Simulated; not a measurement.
# ErRh3B2, a composed functional: a self-consistent calculation at fixed positions

Program: an electronic-structure code (development build), plane waves with its own PAW datasets. The cell is disordered. It was generated, and needn't be a real material.

## Input

Lengths are in Å, energies in eV and positions fractional. Keys for the starting density, mixing and convergence are left out.

```yaml
crystal:
  lattice:
    - [4.228119, -0.185511, 0.34604]
    - [0.317799, 3.906467, -0.49989]
    - [-1.68704, 0.586864, 4.633531]
  atoms:
    - { symbol: Er, position: [0.867522, 0.790732, 0.031686] }
    - { symbol: Rh, position: [0.665488, 0.969134, 0.473975] }
    - { symbol: Rh, position: [0.414958, 0.330288, 0.069528] }
    - { symbol: Rh, position: [0.247003, 0.87263, 0.694772] }
    - { symbol: B, position: [0.522759, 0.443304, 0.616871] }
    - { symbol: B, position: [0.946676, 0.284695, 0.786923] }
kpoints:
  mp_grid: { grid: [5, 5, 4], shift: [0.5, 0.5, 0.0] }
magnetization:
  spin_polarized: false
scf:
  occupations: { method: fermi_dirac }
  lower_state_search: "off"
hamiltonian:
  pseudopotentials: { kind: paw }
  xc: { exchange: { rpw86: 0.57, pbe: 0.43 }, correlation: pbesol }
basis:
  ecutwfc: 420
```

## Result

- Free energy: -31761.0332 eV per cell, -5293.5055 eV per atom (its zero depends on the PAW datasets)
- Energy extrapolated to zero smearing: -31760.7638 eV per cell
- Valence electrons: 79
- k-points at the start of the run: 51
- Spin: not polarised

Electrons near each atom are the smooth valence density's integral over a sphere (radii in Å: Er 1.40, Rh 1.40, B 1.15). The spheres may overlap, only waves up to 11 Å⁻¹ are summed, and the values aren't ionic charges.

| Atom | Electrons |
|---|---|
| Er 1 | 20.51 |
| Rh 2 | 16.88 |
| Rh 3 | 16.52 |
| Rh 4 | 16.83 |
| B 5 | 2.92 |
| B 6 | 3.14 |

Long-wave Fourier components of the smooth valence density, as its integral over the cell times exp(-iG·r), in electrons:

| h k l | d, Å | Re | Im |
|---|---|---|---|
| 0 0 1 | 4.784 | 10.9 | 5.02 |
| 1 0 0 | 4.091 | -6.16 | 5.15 |
| 0 1 0 | 3.949 | 17.4 | 14.3 |
| 1 0 -1 | 3.623 | -3.34 | -4.20 |
| 0 1 -1 | 3.079 | -6.76 | -5.03 |
| 0 1 1 | 3.013 | -19.7 | 6.35 |
| 1 1 0 | 2.869 | -5.94 | 21.8 |
| 1 -1 0 | 2.814 | 11.0 | -8.70 |
| 1 0 1 | 2.766 | 17.4 | 3.37 |
| 1 1 -1 | 2.716 | -19.2 | 4.30 |
| 1 -1 -1 | 2.625 | 19.4 | -4.85 |
| 0 0 2 | 2.392 | 17.7 | -14.4 |
| 1 0 -2 | 2.357 | 5.39 | 16.3 |
| 1 1 1 | 2.266 | 8.28 | 20.7 |

This state isn't known to be the ground state.
